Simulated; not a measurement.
# Sr2GaTaO6, a composed functional: a self-consistent calculation at fixed positions

Program: an electronic-structure code (development build), plane waves with its own PAW datasets. The cell is a known structure type with other elements put in, at an estimated volume. It was generated, and needn't be a real material.

## Input

Lengths are in Å, energies in eV and positions fractional. Keys for the starting density, mixing and convergence are left out.

```yaml
crystal:
  lattice:
    - [0.0, 4.099914, 4.099914]
    - [4.099914, 0.0, 4.099914]
    - [4.099914, 4.099914, 0.0]
  atoms:
    - { symbol: Sr, position: [0.25, 0.25, 0.25] }
    - { symbol: Sr, position: [0.75, 0.75, 0.75] }
    - { symbol: Ga, position: [0.0, 0.0, 0.0] }
    - { symbol: Ta, position: [0.5, 0.5, 0.5] }
    - { symbol: O, position: [0.7451, 0.2549, 0.2549] }
    - { symbol: O, position: [0.2549, 0.7451, 0.2549] }
    - { symbol: O, position: [0.2549, 0.7451, 0.7451] }
    - { symbol: O, position: [0.7451, 0.2549, 0.7451] }
    - { symbol: O, position: [0.2549, 0.2549, 0.7451] }
    - { symbol: O, position: [0.7451, 0.7451, 0.2549] }
kpoints:
  mp_grid: { grid: [4, 4, 4], shift: [0.0, 0.0, 0.0] }
magnetization:
  spin_polarized: false
scf:
  occupations: { method: fermi_dirac }
  lower_state_search: "off"
hamiltonian:
  pseudopotentials: { kind: paw }
  xc: { exchange: rpw86, correlation: pbe }
basis:
  ecutwfc: 420
```

## Result

- Free energy: -24433.3701 eV per cell, -2443.3370 eV per atom (its zero depends on the PAW datasets)
- Energy extrapolated to zero smearing: -24433.3701 eV per cell
- Valence electrons: 82
- k-points at the start of the run: 8
- Spin: not polarised

Electrons near each atom are the smooth valence density's integral over a sphere (radii in Å: Sr 1.40, Ga 1.40, Ta 1.40, O 0.95). The spheres may overlap, only waves up to 11 Å⁻¹ are summed, and the values aren't ionic charges.

| Atom | Electrons |
|---|---|
| Sr 1 | 7.95 |
| Sr 2 | 7.95 |
| Ga 3 | 12.23 |
| Ta 4 | 11.71 |
| O 5 | 5.70 |
| O 6 | 5.70 |
| O 7 | 5.70 |
| O 8 | 5.70 |
| O 9 | 5.70 |
| O 10 | 5.70 |

Long-wave Fourier components of the smooth valence density, as its integral over the cell times exp(-iG·r), in electrons:

| h k l | d, Å | Re | Im |
|---|---|---|---|
| 0 0 1 | 4.734 | 0.45 | 0.00 |
| 0 1 0 | 4.734 | 0.45 | 0.00 |
| 1 0 0 | 4.734 | 0.45 | 0.00 |
| 1 1 1 | 4.734 | 0.45 | 0.00 |
| 0 1 1 | 4.100 | 16.8 | 0.00 |
| 1 0 1 | 4.100 | 16.8 | 0.00 |
| 1 1 0 | 4.100 | 16.8 | 0.00 |
| 0 1 -1 | 2.899 | 14.9 | 0.00 |
| 1 0 -1 | 2.899 | 14.9 | 0.00 |
| 1 1 2 | 2.899 | 14.9 | 0.00 |
| 1 2 1 | 2.899 | 14.9 | 0.00 |
| 1 -1 0 | 2.899 | 14.9 | 0.00 |
| 2 1 1 | 2.899 | 14.9 | 0.00 |
| 0 1 2 | 2.472 | 3.31 | 0.00 |

This state isn't known to be the ground state.
